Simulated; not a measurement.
# Li2SnCu, a composed functional: a self-consistent calculation at fixed positions

Program: an electronic-structure code (development build), plane waves with its own PAW datasets. The cell is strained, with displaced atoms. It was generated, and needn't be a real material.

## Input

Lengths are in Å, energies in eV and positions fractional. Keys for the starting density, mixing and convergence are left out.

```yaml
crystal:
  lattice:
    - [0.03167, 3.363339, 3.150403]
    - [3.051426, 0.108661, 3.073411]
    - [3.113099, 3.348021, 0.046988]
  atoms:
    - { symbol: Li, position: [0.58877, 0.451359, 0.501892] }
    - { symbol: Sn, position: [0.076969, 0.077971, 0.870082] }
    - { symbol: Cu, position: [0.752904, 0.779337, 0.660135], spin: 1.0 }
    - { symbol: Li, position: [0.237608, 0.282635, 0.16324] }
kpoints:
  mp_grid: { grid: [3, 3, 3], shift: [0, 0, 0] }
magnetization:
  spin_polarized: true
scf:
  occupations: { method: fermi_dirac }
hamiltonian:
  pseudopotentials: { kind: paw }
  xc:
    exchange: pbe
    correlation: pbe
    exx: [{ coeff: 0.245, omega: 0.528 }, { coeff: 0.089 }]
basis:
  ecutwfc: 420
```

## Result

The hybrid ran on the mesh above. Its free energy and density were then corrected to a 5×5×5 mesh, by adding the change that a PBE run showed between the two meshes.

- Free energy: -13062.2924 eV per cell, -3265.5731 eV per atom (its zero depends on the PAW datasets)
- Valence electrons: 39
- k-points at the start of the run: 14
- Spin: collinear
- Total spin moment of the cell: about -0.1 μB

Electrons near each atom are the smooth valence density's integral over a sphere (radii in Å: Li 1.40, Sn 1.40, Cu 1.40). The spheres may overlap, only waves up to 11 Å⁻¹ are summed, and the values aren't ionic charges. The spin moments are the program's own, from other spheres that don't overlap.

| Atom | Electrons | Spin moment, μB |
|---|---|---|
| Li 1 | 2.92 | 0.00 |
| Sn 2 | 12.43 | -0.02 |
| Cu 3 | 18.59 | -0.01 |
| Li 4 | 2.94 | 0.00 |

Long-wave Fourier components of the smooth valence density, as the integral over the cell of the density times exp(-iG·r), in electrons:

| h k l | d, Å | Re | Im |
|---|---|---|---|
| 1 1 1 | 3.701 | 12.2 | -13.9 |
| 1 0 0 | 3.656 | 7.12 | 10.4 |
| 0 0 1 | 3.634 | -2.95 | 18.5 |
| 0 1 0 | 3.541 | 8.72 | 8.35 |
| 1 0 1 | 3.298 | -4.61 | -7.27 |
| 1 1 0 | 3.087 | -9.84 | -4.19 |
| 0 1 1 | 3.065 | -5.80 | -2.89 |
| 2 1 1 | 2.299 | 19.2 | 0.20 |
| 1 1 2 | 2.279 | 14.7 | 14.6 |
| 1 -1 0 | 2.213 | 20.5 | 1.33 |
| 0 1 -1 | 2.211 | 13.1 | -14.6 |
| 1 0 -1 | 2.187 | 14.4 | -13.8 |
| 1 2 1 | 2.164 | 19.5 | -0.93 |
| 2 1 2 | 2.000 | -3.65 | 8.21 |

This state isn't known to be the ground state. The atoms' spin moments are those before the correction to the finer mesh.
